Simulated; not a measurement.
# Ho8In3SnGe8, PBEsol: a self-consistent calculation at fixed positions

Program: an electronic-structure code (development build), plane waves with its own PAW datasets. The cell is a crystal's, with a point defect. It was generated, and needn't be a real material.

## Input

Lengths are in Å, energies in eV and positions fractional. Keys for the starting density, mixing and convergence are left out.

```yaml
crystal:
  lattice:
    - [7.116044, -0.083255, -0.173464]
    - [-0.182706, 6.995341, 4.002557]
    - [-0.198901, 0.028218, 7.955897]
  atoms:
    - { symbol: Ho, position: [0.191899, 0.680428, 0.428315] }
    - { symbol: Ho, position: [0.177816, 0.707076, 0.878008] }
    - { symbol: Ho, position: [0.320483, 0.178975, 0.151682] }
    - { symbol: Ho, position: [0.310301, 0.164626, 0.691329] }
    - { symbol: Ho, position: [0.80929, 0.311956, 0.090393] }
    - { symbol: Ho, position: [0.83326, 0.331857, 0.587269] }
    - { symbol: Ho, position: [0.668378, 0.78507, 0.364238] }
    - { symbol: Ho, position: [0.680754, 0.805093, 0.855856] }
    - { symbol: In, position: [0.990963, 0.990523, 0.998645] }
    - { symbol: In, position: [0.032834, 0.033495, 0.459612] }
    - { symbol: In, position: [0.479577, 0.470201, 0.282234] }
    - { symbol: Sn, position: [0.517706, 0.482719, 0.732138] }
    - { symbol: Ge, position: [0.381893, 0.882909, 0.078565] }
    - { symbol: Ge, position: [0.367409, 0.866336, 0.56806] }
    - { symbol: Ge, position: [0.108857, 0.386623, 0.357673] }
    - { symbol: Ge, position: [0.105116, 0.394825, 0.810352] }
    - { symbol: Ge, position: [0.602824, 0.130247, 0.437393] }
    - { symbol: Ge, position: [0.646979, 0.107149, 0.963319] }
    - { symbol: Ge, position: [0.902072, 0.63015, 0.192667] }
    - { symbol: Ge, position: [0.891072, 0.619304, 0.702513] }
kpoints:
  mp_grid: { grid: [3, 3, 3], shift: [0.5, 0.5, 0.5] }
magnetization:
  spin_polarized: false
scf:
  occupations: { method: fermi_dirac, width: 0.0501 }
  lower_state_search: "off"
hamiltonian:
  pseudopotentials: { kind: paw }
  xc: pbesol
basis:
  ecutwfc: 420
```

## Result

- Free energy: -146208.4754 eV per cell, -7310.4238 eV per atom (its zero depends on the PAW datasets)
- Energy extrapolated to zero smearing: -146207.4751 eV per cell
- Valence electrons: 333
- k-points at the start of the run: 14
- Spin: not polarised

Electrons near each atom are the smooth valence density's integral over a sphere (radii in Å: Ho 1.40, In 1.40, Sn 1.40, Ge 1.40). The spheres may overlap, only waves up to 11 Å⁻¹ are summed, and the values aren't ionic charges.

| Atom | Electrons |
|---|---|
| Ho 1 | 19.28 |
| Ho 2 | 19.21 |
| Ho 3 | 19.13 |
| Ho 4 | 19.18 |
| Ho 5 | 19.18 |
| Ho 6 | 19.21 |
| Ho 7 | 19.12 |
| Ho 8 | 19.07 |
| In 9 | 11.70 |
| In 10 | 11.68 |
| In 11 | 11.67 |
| Sn 12 | 12.41 |
| Ge 13 | 13.28 |
| Ge 14 | 13.41 |
| Ge 15 | 13.42 |
| Ge 16 | 13.41 |
| Ge 17 | 13.20 |
| Ge 18 | 13.35 |
| Ge 19 | 13.32 |
| Ge 20 | 13.44 |

Long-wave Fourier components of the smooth valence density, as its integral over the cell times exp(-iG·r), in electrons:

| h k l | d, Å | Re | Im |
|---|---|---|---|
| 1 0 0 | 7.108 | 2.53 | -4.23 |
| 0 1 0 | 6.980 | -3.18 | 1.80 |
| 0 1 1 | 6.926 | 9.83 | -7.06 |
| 0 0 1 | 6.889 | -5.87 | 5.16 |
| 1 -1 -1 | 5.101 | -0.20 | -2.09 |
| 1 -1 0 | 5.039 | -36.5 | -8.02 |
| 1 0 -1 | 5.026 | -2.99 | 4.05 |
| 1 1 0 | 4.923 | -29.8 | -9.29 |
| 1 0 1 | 4.872 | 3.94 | 14.5 |
| 1 1 1 | 4.831 | 0.86 | 6.58 |
| 0 2 1 | 4.027 | -4.32 | 3.06 |
| 0 1 -1 | 4.005 | 19.6 | 2.83 |
| 0 1 2 | 3.974 | -3.63 | -5.61 |
| 1 -2 -1 | 3.573 | 3.30 | 3.28 |

This state isn't known to be the ground state.
